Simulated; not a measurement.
# NaLaS2, PBE: a self-consistent calculation at fixed positions

Program: an electronic-structure code (development build), plane waves with its own PAW datasets. The cell is a known structure type with other elements put in, then strained and with its atoms displaced. It was generated, and needn't be a real material.

## Input

Lengths are in Å, energies in eV and positions fractional. Keys for the starting density, mixing and convergence are left out.

```yaml
crystal:
  lattice:
    - [4.043825, -0.001397, 0.011836]
    - [-2.023122, 3.5162, -0.01768]
    - [-2.002735, 1.15006, 6.683618]
  atoms:
    - { symbol: Na, position: [0.923835, 0.964463, 0.988604] }
    - { symbol: La, position: [0.484508, 0.472131, 0.527005] }
    - { symbol: S, position: [0.361126, 0.743522, 0.800704] }
    - { symbol: S, position: [0.718042, 0.207382, 0.274123] }
kpoints:
  mp_grid: { grid: [5, 5, 3], shift: [0.5, 0.5, 0.5] }
magnetization:
  spin_polarized: false
scf:
  occupations: { method: fermi_dirac }
  lower_state_search: "off"
hamiltonian:
  pseudopotentials: { kind: paw }
  xc: pbe
basis:
  ecutwfc: 420
```

## Result

- Free energy: -9546.8388 eV per cell, -2386.7097 eV per atom (its zero depends on the PAW datasets)
- Energy extrapolated to zero smearing: -9546.8388 eV per cell
- Valence electrons: 32
- k-points at the start of the run: 38
- Spin: not polarised

Electrons near each atom are the smooth valence density's integral over a sphere (radii in Å: Na 1.40, La 1.40, S 1.32). The spheres may overlap, only waves up to 11 Å⁻¹ are summed, and the values aren't ionic charges.

| Atom | Electrons |
|---|---|
| Na 1 | 8.56 |
| La 2 | 8.20 |
| S 3 | 5.45 |
| S 4 | 5.35 |

Long-wave Fourier components of the smooth valence density, as its integral over the cell times exp(-iG·r), in electrons:

| h k l | d, Å | Re | Im |
|---|---|---|---|
| 0 0 1 | 6.693 | 0.60 | 1.83 |
| 0 1 0 | 3.467 | 2.73 | 0.83 |
| 1 0 0 | 3.453 | -1.59 | 3.45 |
| 1 -1 -1 | 3.449 | 3.68 | 0.55 |
| 0 0 2 | 3.347 | 5.70 | 2.31 |
| 1 -1 0 | 3.319 | 5.85 | 3.79 |
| 0 1 1 | 3.311 | 5.10 | 2.56 |
| 1 0 -1 | 3.307 | 4.99 | 4.10 |
| 0 1 -1 | 2.889 | 14.7 | 4.20 |
| 1 0 1 | 2.876 | 13.2 | 1.03 |
| 1 -1 -2 | 2.863 | 14.9 | 2.00 |
| 1 -1 1 | 2.652 | 1.55 | 3.76 |
| 1 0 -2 | 2.638 | 4.29 | 1.02 |
| 0 1 2 | 2.636 | 1.76 | 3.08 |

This state isn't known to be the ground state.
